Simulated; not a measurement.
# Cu4Ge4TbEr2, a composed functional: a self-consistent calculation at fixed positions

Program: an electronic-structure code (development build), plane waves with its own PAW datasets. The cell is a crystal's, with a point defect. It was generated, and needn't be a real material.

## Input

Lengths are in Å, energies in eV and positions fractional. Keys for the starting density, mixing and convergence are left out.

```yaml
crystal:
  lattice:
    - [0.001365, 0.002341, 4.171737]
    - [0.004175, -6.623251, -0.003723]
    - [6.913539, 3.306097, -2.081741]
  atoms:
    - { symbol: Cu, position: [0.330975, 0.156371, 0.660235] }
    - { symbol: Cu, position: [0.700366, 0.870682, 0.341107] }
    - { symbol: Cu, position: [0.334322, 0.541486, 0.659285] }
    - { symbol: Cu, position: [0.672181, 0.503833, 0.365493] }
    - { symbol: Ge, position: [0.506967, 0.812475, 0.025833] }
    - { symbol: Ge, position: [0.489197, 0.207875, 0.974345] }
    - { symbol: Ge, position: [0.182028, 0.70364, 0.420644] }
    - { symbol: Ge, position: [0.772371, 0.299117, 0.588328] }
    - { symbol: Tb, position: [0.01601, 0.52517, 0.99744] }
    - { symbol: Er, position: [0.184257, 0.129537, 0.278399] }
    - { symbol: Er, position: [0.879442, 0.868858, 0.74129] }
kpoints:
  mp_grid: { grid: [5, 3, 3], shift: [0.5, 0.0, 0.0] }
magnetization:
  spin_polarized: false
scf:
  occupations: { method: fermi_dirac }
  lower_state_search: standard
hamiltonian:
  pseudopotentials: { kind: paw }
  xc: { exchange: r2scan, correlation: pbesol }
basis:
  ecutwfc: 500
```

## Result

- Free energy: -77960.7981 eV per cell, -7087.3453 eV per atom (its zero depends on the PAW datasets)
- Energy extrapolated to zero smearing: -77960.3742 eV per cell
- Valence electrons: 195
- k-points at the start of the run: 23
- Spin: not polarised

Electrons near each atom are the smooth valence density's integral over a sphere (radii in Å: Cu 1.40, Ge 1.40, Tb 1.40, Er 1.40). The spheres may overlap, only waves up to 11 Å⁻¹ are summed, and the values aren't ionic charges.

| Atom | Electrons |
|---|---|
| Cu 1 | 18.88 |
| Cu 2 | 18.84 |
| Cu 3 | 18.75 |
| Cu 4 | 18.75 |
| Ge 5 | 13.34 |
| Ge 6 | 13.12 |
| Ge 7 | 13.27 |
| Ge 8 | 13.32 |
| Tb 9 | 16.86 |
| Er 10 | 19.98 |
| Er 11 | 19.99 |

Long-wave Fourier components of the smooth valence density, as its integral over the cell times exp(-iG·r), in electrons:

| h k l | d, Å | Re | Im |
|---|---|---|---|
| 0 0 1 | 6.916 | -25.4 | 2.94 |
| 0 1 0 | 5.977 | -1.75 | 5.36 |
| 0 1 -1 | 5.971 | -3.16 | 5.38 |
| 1 0 0 | 3.995 | -11.9 | -3.08 |
| 1 0 -1 | 3.993 | -9.15 | -3.55 |
| 0 1 1 | 3.786 | 12.5 | -2.27 |
| 0 1 -2 | 3.782 | -6.36 | -1.31 |
| 1 -1 0 | 3.532 | 17.7 | -9.61 |
| 1 1 -1 | 3.528 | 11.7 | -6.39 |
| 0 0 2 | 3.458 | -8.73 | 5.01 |
| 0 2 -1 | 3.312 | 0.82 | 9.12 |
| 1 -1 -1 | 3.146 | -17.7 | 5.17 |
| 1 -1 1 | 3.145 | -18.2 | 1.61 |
| 1 1 0 | 3.144 | -19.5 | 9.28 |

This state isn't known to be the ground state.
